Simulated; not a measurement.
# Cs2Cl4Ag2, PBE with spin-orbit coupling: a self-consistent calculation at fixed positions

Program: an electronic-structure code (development build), plane waves with its own PAW datasets. The cell is a known structure type with other elements put in, then strained and with its atoms displaced. It was generated, and needn't be a real material.

## Input

Lengths are in Å, energies in eV and positions fractional. Keys for the starting density, mixing and convergence are left out.

```yaml
crystal:
  lattice:
    - [4.638246, -0.084116, -0.011561]
    - [2.503746, -9.37396, 0.439253]
    - [0.015028, 0.263557, -5.955532]
  atoms:
    - { symbol: Cs, position: [0.605544, 0.824381, 0.760834] }
    - { symbol: Cs, position: [0.409125, 0.139956, 0.259379] }
    - { symbol: Cl, position: [0.242226, 0.559139, 0.731705] }
    - { symbol: Cl, position: [0.755413, 0.407721, 0.244472] }
    - { symbol: Ag, position: [0.839494, 0.391235, 0.729166] }
    - { symbol: Ag, position: [0.139239, 0.588748, 0.290193] }
    - { symbol: Cl, position: [0.890775, 0.142635, 0.799824] }
    - { symbol: Cl, position: [0.14072, 0.824654, 0.222964] }
kpoints:
  mp_grid: { grid: [4, 2, 3], shift: [0.0, 0.0, 0.0] }
magnetization:
  noncollinear: true
  spin_orbit: true
scf:
  occupations: { method: fermi_dirac }
hamiltonian:
  pseudopotentials: { kind: paw_fr }
  xc: pbe
basis:
  ecutwfc: 420
```

## Result

- Free energy: -30863.1546 eV per cell, -3857.8943 eV per atom (its zero depends on the PAW datasets)
- Energy extrapolated to zero smearing: -30863.1546 eV per cell
- Valence electrons: 84
- k-points at the start of the run: 14
- Spin: spinor wavefunctions, with every site's spin moment under 0.01 μB

Electrons near each atom are the smooth valence density's integral over a sphere (radii in Å: Cs 1.40, Cl 1.28, Ag 1.40). The spheres may overlap, only waves up to 11 Å⁻¹ are summed, and the values aren't ionic charges.

| Atom | Electrons |
|---|---|
| Cs 1 | 6.68 |
| Cs 2 | 6.68 |
| Cl 3 | 6.18 |
| Cl 4 | 6.16 |
| Ag 5 | 17.88 |
| Ag 6 | 17.92 |
| Cl 7 | 6.22 |
| Cl 8 | 6.24 |

Long-wave Fourier components of the smooth valence density, as its integral over the cell times exp(-iG·r), in electrons:

| h k l | d, Å | Re | Im |
|---|---|---|---|
| 0 1 0 | 9.298 | -25.4 | -1.39 |
| 0 0 1 | 5.936 | -3.96 | 0.14 |
| 0 1 -1 | 5.226 | -5.77 | -1.15 |
| 0 1 1 | 4.807 | 19.7 | -0.88 |
| 0 2 0 | 4.649 | 7.57 | 0.68 |
| 1 1 0 | 4.539 | 4.72 | -0.17 |
| 1 0 0 | 4.458 | 17.6 | 0.90 |
| 0 2 -1 | 3.835 | 16.0 | 3.43 |
| 1 2 0 | 3.783 | -22.0 | -4.71 |
| 1 -1 0 | 3.646 | -33.0 | 0.64 |
| 1 1 -1 | 3.632 | -22.2 | -5.35 |
| 1 0 1 | 3.616 | -26.2 | 1.87 |
| 1 1 1 | 3.580 | 26.5 | 0.16 |
| 1 0 -1 | 3.515 | 22.2 | 2.86 |

This state isn't known to be the ground state.
